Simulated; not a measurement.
# Tl2In2Se4, PBE: a self-consistent calculation at fixed positions

Program: an electronic-structure code (development build), plane waves with its own PAW datasets. The cell is a known structure type with other elements put in, then strained and with its atoms displaced. It was generated, and needn't be a real material.

## Input

Lengths are in Å, energies in eV and positions fractional. Keys for the starting density, mixing and convergence are left out.

```yaml
crystal:
  lattice:
    - [-4.053748, 4.142228, 3.411618]
    - [4.053078, -4.059933, 3.313482]
    - [4.039173, 4.045358, -3.314275]
  atoms:
    - { symbol: Tl, position: [0.226921, 0.219414, 0.995842] }
    - { symbol: Tl, position: [0.773609, 0.756817, 0.984994] }
    - { symbol: In, position: [0.741126, 0.234828, 0.497087] }
    - { symbol: In, position: [0.271056, 0.754977, 0.518185] }
    - { symbol: Se, position: [0.686202, 0.17355, 0.850361] }
    - { symbol: Se, position: [0.176741, 0.321503, 0.488432] }
    - { symbol: Se, position: [0.306799, 0.832379, 0.113671] }
    - { symbol: Se, position: [0.845248, 0.692125, 0.50509] }
kpoints:
  mp_grid: { grid: [4, 4, 3], shift: [0.5, 0.0, 0.0] }
magnetization:
  spin_polarized: false
scf:
  occupations: { method: fermi_dirac }
  lower_state_search: "off"
hamiltonian:
  pseudopotentials: { kind: paw }
  xc: pbe
basis:
  ecutwfc: 420
```

## Result

- Free energy: -55963.9635 eV per cell, -6995.4954 eV per atom (its zero depends on the PAW datasets)
- Energy extrapolated to zero smearing: -55963.9630 eV per cell
- Valence electrons: 116
- k-points at the start of the run: 24
- Spin: not polarised

Electrons near each atom are the smooth valence density's integral over a sphere (radii in Å: Tl 1.40, In 1.40, Se 1.40). The spheres may overlap, only waves up to 11 Å⁻¹ are summed, and the values aren't ionic charges.

| Atom | Electrons |
|---|---|
| Tl 1 | 11.19 |
| Tl 2 | 11.17 |
| In 3 | 11.41 |
| In 4 | 11.45 |
| Se 5 | 15.02 |
| Se 6 | 14.98 |
| Se 7 | 14.91 |
| Se 8 | 14.94 |

Long-wave Fourier components of the smooth valence density, as the integral over the cell of the density times exp(-iG·r), in electrons:

| h k l | d, Å | Re | Im |
|---|---|---|---|
| 1 -1 0 | 5.765 | -11.7 | -1.69 |
| 0 0 1 | 5.745 | -9.63 | 3.88 |
| 1 0 0 | 5.258 | 4.77 | -1.17 |
| 1 0 -1 | 5.172 | 3.49 | -0.20 |
| 0 1 0 | 5.171 | 5.99 | 0.46 |
| 0 1 -1 | 5.135 | 6.51 | 0.46 |
| 1 -1 1 | 4.093 | 3.03 | -5.31 |
| 1 -1 -1 | 4.046 | 5.16 | -0.99 |
| 1 1 -1 | 3.362 | 15.3 | -6.51 |
| 2 -1 0 | 3.243 | 33.2 | -2.22 |
| 1 0 1 | 3.235 | -29.5 | -2.42 |
| 2 -1 -1 | 3.210 | -32.4 | 2.82 |
| 0 1 1 | 3.203 | 29.0 | 2.12 |
| 1 -2 1 | 3.184 | 28.2 | 1.55 |

This state isn't known to be the ground state.
